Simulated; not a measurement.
# C3NH5, a composed functional: a self-consistent calculation at fixed positions

Program: an electronic-structure code (development build), plane waves with its own PAW datasets. The system is an isolated atom, molecule or cluster in a periodic box.

## Input

Lengths are in Å, energies in eV and positions fractional. Keys for the starting density, mixing and convergence are left out.

```yaml
crystal:
  lattice:
    - [12.955911, 0.0, 0.0]
    - [0.0, 13.589253, 0.0]
    - [0.0, 0.0, 14.066371]
  atoms:
    - { symbol: C, position: [0.55251069, 0.57746841, 0.577460869] }
    - { symbol: C, position: [0.553219601, 0.519978406, 0.507113833] }
    - { symbol: C, position: [0.552721954, 0.450834672, 0.413458335] }
    - { symbol: "N", position: [0.44453332, 0.452589673, 0.380239173] }
    - { symbol: H, position: [0.556418881, 0.622723747, 0.635520598] }
    - { symbol: H, position: [0.570773328, 0.377276253, 0.446189572] }
    - { symbol: H, position: [0.604280818, 0.478757526, 0.367304161] }
    - { symbol: H, position: [0.395719182, 0.4309998, 0.43100618] }
    - { symbol: H, position: [0.436505752, 0.520105121, 0.364479402] }
kpoints:
  mp_grid: { grid: [1, 1, 1], shift: [0.0, 0.0, 0.0] }
magnetization:
  spin_polarized: false
scf:
  occupations: { method: fermi_dirac }
  lower_state_search: "off"
hamiltonian:
  pseudopotentials: { kind: paw }
  xc: { exchange: pbe, correlation: lda }
basis:
  ecutwfc: 420
```

## Result

- Free energy: -1239.5475 eV per cell, -137.7275 eV per atom (its zero depends on the PAW datasets)
- Energy extrapolated to zero smearing: -1239.5475 eV per cell
- Valence electrons: 22
- k-points at the start of the run: 1
- Spin: not polarised

Electrons near each atom are the smooth valence density's integral over a sphere (radii in Å: C 1.06, N 1.02, H 0.66). The spheres may overlap, only waves up to 11 Å⁻¹ are summed, and the values aren't ionic charges.

| Atom | Electrons |
|---|---|
| C 1 | 4.42 |
| C 2 | 4.28 |
| C 3 | 4.60 |
| N 4 | 5.54 |
| H 5 | 0.92 |
| H 6 | 0.85 |
| H 7 | 1.00 |
| H 8 | 1.00 |
| H 9 | 1.11 |

Long-wave Fourier components of the smooth valence density, as its integral over the cell times exp(-iG·r), in electrons:

| h k l | d, Å | Re | Im |
|---|---|---|---|
| 0 0 1 | 14.066 | -18.0 | -4.82 |
| 0 1 0 | 13.589 | -19.9 | -0.75 |
| 1 0 0 | 12.956 | -19.8 | 2.49 |
| 0 1 1 | 9.773 | 13.0 | 5.16 |
| 0 1 -1 | 9.773 | 19.7 | -4.26 |
| 1 0 1 | 9.530 | 14.9 | 1.81 |
| 1 0 -1 | 9.530 | 17.6 | -6.72 |
| 1 1 0 | 9.377 | 17.1 | -1.51 |
| 1 -1 0 | 9.377 | 18.9 | -2.74 |
| 1 1 1 | 7.802 | -9.78 | -2.71 |
| 1 1 -1 | 7.802 | -18.2 | 6.28 |
| 1 -1 1 | 7.802 | -17.2 | -1.37 |
| 1 -1 -1 | 7.802 | -13.6 | 6.34 |
| 0 0 2 | 7.033 | 8.57 | 6.55 |

This state isn't known to be the ground state.
